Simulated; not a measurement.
# Hf6Si6Ni4, a composed functional: a self-consistent calculation at fixed positions

Program: an electronic-structure code (development build), plane waves with its own PAW datasets. The cell is strained, with displaced atoms. It was generated, and needn't be a real material.

## Input

Lengths are in Å, energies in eV and positions fractional. Keys for the starting density, mixing and convergence are left out.

```yaml
crystal:
  lattice:
    - [3.809577, -0.009257, -0.007641]
    - [1.916703, -4.909371, -0.025607]
    - [0.025936, -0.05745, -12.946547]
  atoms:
    - { symbol: Hf, position: [0.1576, 0.73469, 0.750786] }
    - { symbol: Hf, position: [0.894724, 0.255813, 0.250043] }
    - { symbol: Si, position: [0.852157, 0.336338, 0.75043] }
    - { symbol: Si, position: [0.141511, 0.67438, 0.247251] }
    - { symbol: Si, position: [0.10404, 0.770594, 0.952368] }
    - { symbol: Si, position: [0.901792, 0.208958, 0.4575] }
    - { symbol: Si, position: [0.897085, 0.225716, 0.036431] }
    - { symbol: Si, position: [0.110144, 0.778609, 0.540119] }
    - { symbol: Ni, position: [0.709238, 0.571342, 0.91917] }
    - { symbol: Ni, position: [0.293582, 0.402467, 0.416117] }
    - { symbol: Ni, position: [0.26558, 0.430756, 0.087208] }
    - { symbol: Ni, position: [0.710936, 0.5669, 0.581292] }
    - { symbol: Hf, position: [0.416722, 0.149308, 0.879917] }
    - { symbol: Hf, position: [0.545684, 0.872589, 0.382106] }
    - { symbol: Hf, position: [0.568686, 0.843843, 0.121329] }
    - { symbol: Hf, position: [0.417779, 0.152544, 0.610659] }
kpoints:
  mp_grid: { grid: [5, 4, 2], shift: [0.5, 0.0, 0.0] }
magnetization:
  spin_polarized: false
scf:
  occupations: { method: fermi_dirac }
  lower_state_search: "off"
hamiltonian:
  pseudopotentials: { kind: paw }
  xc: { exchange: r2scan, correlation: pbe }
basis:
  ecutwfc: 500
```

## Result

- Free energy: -121612.2383 eV per cell, -7600.7649 eV per atom (its zero depends on the PAW datasets)
- Energy extrapolated to zero smearing: -121612.1386 eV per cell
- Valence electrons: 252
- k-points at the start of the run: 22
- Spin: not polarised

Electrons near each atom are the smooth valence density's integral over a sphere (radii in Å: Hf 1.40, Si 1.40, Ni 1.38). The spheres may overlap, only waves up to 11 Å⁻¹ are summed, and the values aren't ionic charges.

| Atom | Electrons |
|---|---|
| Hf 1 | 24.00 |
| Hf 2 | 23.99 |
| Si 3 | 3.75 |
| Si 4 | 3.77 |
| Si 5 | 4.04 |
| Si 6 | 4.19 |
| Si 7 | 3.98 |
| Si 8 | 4.00 |
| Ni 9 | 18.29 |
| Ni 10 | 18.21 |
| Ni 11 | 18.17 |
| Ni 12 | 18.17 |
| Hf 13 | 24.02 |
| Hf 14 | 24.08 |
| Hf 15 | 24.01 |
| Hf 16 | 24.00 |

Long-wave Fourier components of the smooth valence density, as the integral over the cell of the density times exp(-iG·r), in electrons:

| h k l | d, Å | Re | Im |
|---|---|---|---|
| 0 0 1 | 12.946 | -1.35 | -1.67 |
| 0 0 2 | 6.473 | -0.09 | 0.50 |
| 0 1 0 | 4.905 | -7.32 | -4.12 |
| 0 1 1 | 4.600 | -13.9 | 1.79 |
| 0 1 -1 | 4.573 | 5.92 | 8.25 |
| 0 0 3 | 4.315 | -5.49 | 2.18 |
| 0 1 2 | 3.926 | -12.8 | 2.53 |
| 0 1 -2 | 3.893 | -20.4 | -7.56 |
| 1 1 0 | 3.557 | -50.9 | -8.29 |
| 1 0 0 | 3.545 | -48.9 | -10.3 |
| 1 1 1 | 3.436 | -20.1 | 4.53 |
| 1 1 -1 | 3.424 | 21.6 | -6.47 |
| 1 0 1 | 3.420 | 22.9 | -1.21 |
| 1 0 -1 | 3.419 | -15.3 | 4.79 |

This state isn't known to be the ground state. Spin polarisation was switched off, and a magnetic state may lie much lower.
